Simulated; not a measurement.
# KCl, a composed functional: a self-consistent calculation at fixed positions

Program: an electronic-structure code (development build), plane waves with its own PAW datasets. The cell matches entry 9003112 of the Crystallography Open Database, at 0.998 times its volume per atom.

## Input

Lengths are in Å, energies in eV and positions fractional. Keys for the starting density, mixing and convergence are left out.

```yaml
crystal:
  lattice:
    - [0.0, 3.14215703, 3.14215703]
    - [3.14215703, 0.0, 3.14215703]
    - [3.14215703, 3.14215703, 0.0]
  atoms:
    - { symbol: K, position: [0.0, 0.0, 0.0] }
    - { symbol: Cl, position: [0.5, 0.5, 0.5] }
kpoints:
  mp_grid: { grid: [5, 5, 5], shift: [0.0, 0.0, 0.0] }
magnetization:
  spin_polarized: false
scf:
  occupations: { method: gaussian, width: 0.2843 }
  lower_state_search: "off"
hamiltonian:
  pseudopotentials: { kind: paw }
  xc: { exchange: r2scan, correlation: pbesol }
basis:
  ecutwfc: 500
```

## Result

- Free energy: -2636.9037 eV per cell, -1318.4518 eV per atom (its zero depends on the PAW datasets)
- Energy extrapolated to zero smearing: -2636.9037 eV per cell
- Valence electrons: 16
- k-points at the start of the run: 10
- Spin: not polarised

Electrons near each atom are the smooth valence density's integral over a sphere (radii in Å: K 1.40, Cl 1.28). The spheres may overlap, only waves up to 11 Å⁻¹ are summed, and the values aren't ionic charges.

| Atom | Electrons |
|---|---|
| K 1 | 7.83 |
| Cl 2 | 6.26 |

Long-wave Fourier components of the smooth valence density, as its integral over the cell times exp(-iG·r), in electrons:

| h k l | d, Å | Re | Im |
|---|---|---|---|
| 0 0 1 | 3.628 | 1.36 | 0.00 |
| 0 1 0 | 3.628 | 1.36 | 0.00 |
| 1 0 0 | 3.628 | 1.36 | 0.00 |
| 1 1 1 | 3.628 | 1.36 | 0.00 |
| 0 1 1 | 3.142 | 9.10 | 0.00 |
| 1 0 1 | 3.142 | 9.10 | 0.00 |
| 1 1 0 | 3.142 | 9.10 | 0.00 |
| 1 1 2 | 2.222 | 5.43 | 0.00 |
| 1 -1 0 | 2.222 | 5.43 | 0.00 |
| 0 1 -1 | 2.222 | 5.43 | 0.00 |
| 1 0 -1 | 2.222 | 5.43 | 0.00 |
| 1 2 1 | 2.222 | 5.43 | 0.00 |
| 2 1 1 | 2.222 | 5.43 | 0.00 |
| 0 2 1 | 1.895 | 1.58 | 0.00 |

This state isn't known to be the ground state.
